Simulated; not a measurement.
# O2Cr, PBE: a self-consistent calculation at fixed positions

Program: an electronic-structure code (development build), plane waves with its own PAW datasets. The cell is a crystal's, with a point defect. It was generated, and needn't be a real material.

## Input

Lengths are in Å, energies in eV and positions fractional. Keys for the starting density, mixing and convergence are left out.

```yaml
crystal:
  lattice:
    - [2.88466, -0.041023, 0.002312]
    - [-1.477857, 2.496591, -0.033153]
    - [0.027519, -1.711982, 4.848277]
  atoms:
    - { symbol: O, position: [0.237034, 0.466638, 0.724521] }
    - { symbol: O, position: [0.764493, 0.520154, 0.269974] }
    - { symbol: Cr, position: [0.504303, 0.011704, 0.510134] }
kpoints:
  mp_grid: { grid: [7, 8, 4], shift: [0.0, 0.5, 0.5] }
magnetization:
  spin_polarized: false
scf:
  occupations: { method: fermi_dirac }
  lower_state_search: "off"
hamiltonian:
  pseudopotentials: { kind: paw }
  xc: pbe
basis:
  ecutwfc: 420
```

## Result

- Free energy: -4512.0631 eV per cell, -1504.0210 eV per atom (its zero depends on the PAW datasets)
- Energy extrapolated to zero smearing: -4511.9994 eV per cell
- Valence electrons: 26
- k-points at the start of the run: 112
- Spin: not polarised

Electrons near each atom are the smooth valence density's integral over a sphere (radii in Å: O 0.95, Cr 1.40). The spheres may overlap, only waves up to 11 Å⁻¹ are summed, and the values aren't ionic charges.

| Atom | Electrons |
|---|---|
| O 1 | 5.63 |
| O 2 | 5.55 |
| Cr 3 | 14.16 |

Long-wave Fourier components of the smooth valence density, as its integral over the cell times exp(-iG·r), in electrons:

| h k l | d, Å | Re | Im |
|---|---|---|---|
| 0 0 1 | 4.826 | -13.0 | 0.69 |
| 1 -1 0 | 2.480 | -7.40 | -0.40 |
| 0 1 -1 | 2.450 | -8.13 | 0.09 |
| 1 0 0 | 2.422 | -7.22 | 0.20 |
| 0 0 2 | 2.413 | 0.75 | -1.25 |
| 1 -1 1 | 2.393 | 0.46 | 0.09 |
| 1 0 -1 | 2.339 | 0.47 | 0.44 |
| 0 1 0 | 2.324 | 0.56 | -0.86 |
| 0 1 -2 | 2.068 | 13.0 | 0.41 |
| 1 -1 -1 | 2.056 | 12.7 | 0.36 |
| 1 0 1 | 2.024 | 12.5 | -0.52 |
| 1 -1 2 | 1.915 | -5.06 | 0.47 |
| 1 0 -2 | 1.886 | -4.99 | -0.65 |
| 0 1 1 | 1.858 | -4.30 | 0.91 |

This state isn't known to be the ground state.
